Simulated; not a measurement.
# Y2GeTaO6, PBEsol: a self-consistent calculation at fixed positions

Program: an electronic-structure code (development build), plane waves with its own PAW datasets. The cell is a known structure type with other elements put in, at an estimated volume. It was generated, and needn't be a real material.

## Input

Lengths are in Å, energies in eV and positions fractional. Keys for the starting density, mixing and convergence are left out.

```yaml
crystal:
  lattice:
    - [0.0, 5.489263, 0.0]
    - [5.489263, 0.0, 0.0]
    - [2.744632, 2.744632, -3.891541]
  atoms:
    - { symbol: "Y", position: [0.75, 0.25, 0.5] }
    - { symbol: "Y", position: [0.25, 0.75, 0.5] }
    - { symbol: Ge, position: [0.0, 0.0, 0.0] }
    - { symbol: Ta, position: [0.5, 0.5, 0.0] }
    - { symbol: O, position: [0.2641, 0.2641, 0.4718] }
    - { symbol: O, position: [0.7359, 0.7359, 0.5282] }
    - { symbol: O, position: [0.28, 0.2229, 0.0] }
    - { symbol: O, position: [0.2229, 0.72, 0.0] }
    - { symbol: O, position: [0.72, 0.7771, 0.0] }
    - { symbol: O, position: [0.7771, 0.28, 0.0] }
kpoints:
  mp_grid: { grid: [4, 4, 5], shift: [0.0, 0.0, 0.0] }
magnetization:
  spin_polarized: false
scf:
  occupations: { method: methfessel_paxton, width: 0.0229 }
  lower_state_search: "off"
hamiltonian:
  pseudopotentials: { kind: paw }
  xc: pbesol
basis:
  ecutwfc: 420
```

## Result

- Free energy: -25021.0756 eV per cell, -2502.1076 eV per atom (its zero depends on the PAW datasets)
- Energy extrapolated to zero smearing: -25021.0756 eV per cell
- Valence electrons: 85
- k-points at the start of the run: 42
- Spin: not polarised

Electrons near each atom are the smooth valence density's integral over a sphere (radii in Å: Y 1.40, Ge 1.40, Ta 1.40, O 0.95). The spheres may overlap, only waves up to 11 Å⁻¹ are summed, and the values aren't ionic charges.

| Atom | Electrons |
|---|---|
| Y 1 | 8.78 |
| Y 2 | 8.78 |
| Ge 3 | 13.90 |
| Ta 4 | 12.99 |
| O 5 | 5.81 |
| O 6 | 5.81 |
| O 7 | 5.77 |
| O 8 | 5.77 |
| O 9 | 5.77 |
| O 10 | 5.77 |

Long-wave Fourier components of the smooth valence density, as its integral over the cell times exp(-iG·r), in electrons:

| h k l | d, Å | Re | Im |
|---|---|---|---|
| 0 1 0 | 4.486 | 1.12 | 0.00 |
| 0 1 1 | 4.486 | 1.12 | 0.00 |
| 1 0 0 | 4.486 | 1.11 | 0.00 |
| 1 0 1 | 4.486 | 1.12 | 0.00 |
| 0 0 1 | 3.892 | 16.1 | 0.00 |
| 1 -1 0 | 3.881 | 15.3 | 0.00 |
| 1 1 1 | 3.881 | 15.3 | 0.00 |
| 1 1 2 | 2.748 | 15.6 | 0.00 |
| 1 -1 1 | 2.748 | 15.6 | 0.00 |
| 1 -1 -1 | 2.748 | 15.6 | 0.00 |
| 1 1 0 | 2.748 | 15.6 | 0.00 |
| 0 2 1 | 2.745 | 17.0 | 0.00 |
| 2 0 1 | 2.745 | 17.0 | 0.00 |
| 0 1 2 | 2.346 | 5.38 | 0.00 |

This state isn't known to be the ground state.
